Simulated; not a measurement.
# Ag4Be8, PBE: a self-consistent calculation at fixed positions

Program: an electronic-structure code (development build), plane waves with its own PAW datasets. The cell is strained, with displaced atoms. It was generated, and needn't be a real material.

## Input

Lengths are in Å, energies in eV and positions fractional. Keys for the starting density, mixing and convergence are left out.

```yaml
crystal:
  lattice:
    - [-3.091894, 6.318924, 3.158347]
    - [3.111788, 0.021453, 3.135336]
    - [3.158708, 3.205602, -0.025467]
  atoms:
    - { symbol: Ag, position: [0.994211, 0.95028, 0.030696] }
    - { symbol: Ag, position: [0.475285, 0.476871, 0.973019] }
    - { symbol: Ag, position: [0.118812, 0.306633, 0.286186] }
    - { symbol: Ag, position: [0.617083, 0.849632, 0.249083] }
    - { symbol: Be, position: [0.309597, 0.9362, 0.640489] }
    - { symbol: Be, position: [0.833628, 0.339903, 0.657933] }
    - { symbol: Be, position: [0.069807, 0.697752, 0.634514] }
    - { symbol: Be, position: [0.561659, 0.196879, 0.649937] }
    - { symbol: Be, position: [0.329836, 0.902846, 0.162709] }
    - { symbol: Be, position: [0.861042, 0.435717, 0.080943] }
    - { symbol: Be, position: [0.269928, 0.370142, 0.765379] }
    - { symbol: Be, position: [0.787697, 0.928146, 0.672019] }
kpoints:
  mp_grid: { grid: [3, 5, 5], shift: [0.5, 0.0, 0.0] }
magnetization:
  spin_polarized: false
scf:
  occupations: { method: fermi_dirac }
  lower_state_search: "off"
hamiltonian:
  pseudopotentials: { kind: paw }
  xc: pbe
basis:
  ecutwfc: 420
```

## Result

- Free energy: -31101.3009 eV per cell, -2591.7751 eV per atom (its zero depends on the PAW datasets)
- Energy extrapolated to zero smearing: -31101.2666 eV per cell
- Valence electrons: 92
- k-points at the start of the run: 38
- Spin: not polarised

Electrons near each atom are the smooth valence density's integral over a sphere (radii in Å: Ag 1.40, Be 1.31). The spheres may overlap, only waves up to 11 Å⁻¹ are summed, and the values aren't ionic charges.

| Atom | Electrons |
|---|---|
| Ag 1 | 18.48 |
| Ag 2 | 18.47 |
| Ag 3 | 18.58 |
| Ag 4 | 18.37 |
| Be 5 | 2.23 |
| Be 6 | 2.35 |
| Be 7 | 2.40 |
| Be 8 | 2.21 |
| Be 9 | 2.31 |
| Be 10 | 2.26 |
| Be 11 | 2.54 |
| Be 12 | 2.28 |

Long-wave Fourier components of the smooth valence density, as its integral over the cell times exp(-iG·r), in electrons:

| h k l | d, Å | Re | Im |
|---|---|---|---|
| 1 0 0 | 7.257 | 0.69 | -2.61 |
| 1 0 1 | 3.851 | -1.92 | -4.16 |
| 0 1 0 | 3.789 | 3.41 | -0.04 |
| 0 1 1 | 3.787 | 0.29 | -3.28 |
| 0 0 1 | 3.683 | 23.7 | -25.0 |
| 1 1 1 | 3.643 | 17.0 | 34.5 |
| 2 0 0 | 3.628 | 27.9 | -20.5 |
| 1 -1 0 | 3.610 | 31.6 | 21.9 |
| 2 0 1 | 3.177 | -1.19 | 5.05 |
| 1 1 0 | 3.154 | 0.06 | -0.31 |
| 1 -1 -1 | 3.130 | 0.45 | 0.71 |
| 1 0 -1 | 2.911 | -2.35 | 4.30 |
| 2 1 1 | 2.900 | 1.73 | -4.82 |
| 2 -1 0 | 2.866 | 0.99 | -7.87 |

This state isn't known to be the ground state.
